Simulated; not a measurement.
# Sb2C6N6, r2SCAN: a self-consistent calculation at fixed positions

Program: an electronic-structure code (development build), plane waves with its own PAW datasets. The cell is a known structure type with other elements put in, at an estimated volume. It was generated, and needn't be a real material.

## Input

Lengths are in Å, energies in eV and positions fractional. Keys for the starting density, mixing and convergence are left out.

```yaml
crystal:
  lattice:
    - [4.814497, 3.614802, 0.0]
    - [4.814497, -3.614802, 0.0]
    - [1.815333, 0.0, -9.168101]
  atoms:
    - { symbol: Sb, position: [0.2904, 0.2904, 0.7384] }
    - { symbol: Sb, position: [0.7096, 0.7096, 0.2616] }
    - { symbol: C, position: [0.439, 0.019, 0.638] }
    - { symbol: C, position: [0.981, 0.561, 0.362] }
    - { symbol: "N", position: [0.379, 0.987, 0.051] }
    - { symbol: "N", position: [0.013, 0.621, 0.949] }
    - { symbol: C, position: [0.99, 0.236, 0.745] }
    - { symbol: C, position: [0.764, 0.01, 0.255] }
    - { symbol: "N", position: [0.795, 0.221, 0.755] }
    - { symbol: "N", position: [0.779, 0.205, 0.245] }
    - { symbol: "N", position: [0.515, 0.861, 0.557] }
    - { symbol: "N", position: [0.139, 0.485, 0.443] }
    - { symbol: C, position: [0.348, 0.078, 0.93] }
    - { symbol: C, position: [0.922, 0.652, 0.07] }
kpoints:
  mp_grid: { grid: [3, 3, 2], shift: [0.0, 0.0, 0.5] }
magnetization:
  spin_polarized: false
scf:
  occupations: { method: fermi_dirac }
  lower_state_search: "off"
hamiltonian:
  pseudopotentials: { kind: paw }
  xc: r2scan
basis:
  ecutwfc: 500
```

## Result

- Free energy: -16804.6467 eV per cell, -1200.3319 eV per atom (its zero depends on the PAW datasets)
- Energy extrapolated to zero smearing: -16804.6467 eV per cell
- Valence electrons: 84
- k-points at the start of the run: 6
- Spin: not polarised

Electrons near each atom are the smooth valence density's integral over a sphere (radii in Å: Sb 1.40, C 1.06, N 1.02). The spheres may overlap, only waves up to 11 Å⁻¹ are summed, and the values aren't ionic charges.

| Atom | Electrons |
|---|---|
| Sb 1 | 13.65 |
| Sb 2 | 13.65 |
| C 3 | 4.45 |
| C 4 | 4.45 |
| N 5 | 5.15 |
| N 6 | 5.15 |
| C 7 | 4.69 |
| C 8 | 4.69 |
| N 9 | 5.16 |
| N 10 | 5.16 |
| N 11 | 5.02 |
| N 12 | 5.02 |
| C 13 | 4.55 |
| C 14 | 4.55 |

Long-wave Fourier components of the smooth valence density, as its integral over the cell times exp(-iG·r), in electrons:

| h k l | d, Å | Re | Im |
|---|---|---|---|
| 0 0 1 | 9.168 | 0.12 | 0.00 |
| 0 1 0 | 5.741 | 0.30 | -3.72 |
| 1 0 0 | 5.741 | 0.30 | 3.72 |
| 0 1 1 | 5.147 | 30.7 | 4.24 |
| 1 0 1 | 5.147 | 30.7 | -4.24 |
| 1 1 0 | 4.723 | -33.9 | 0.00 |
| 0 1 -1 | 4.626 | -22.2 | -2.58 |
| 1 0 -1 | 4.626 | -22.2 | 2.58 |
| 0 0 2 | 4.584 | -21.1 | 0.00 |
| 1 1 1 | 4.576 | -0.97 | 0.00 |
| 1 1 -1 | 3.901 | 2.50 | 0.00 |
| 0 1 2 | 3.808 | -0.17 | 5.16 |
| 1 0 2 | 3.808 | -0.17 | -5.16 |
| 1 1 2 | 3.664 | -6.62 | 0.00 |

This state isn't known to be the ground state.
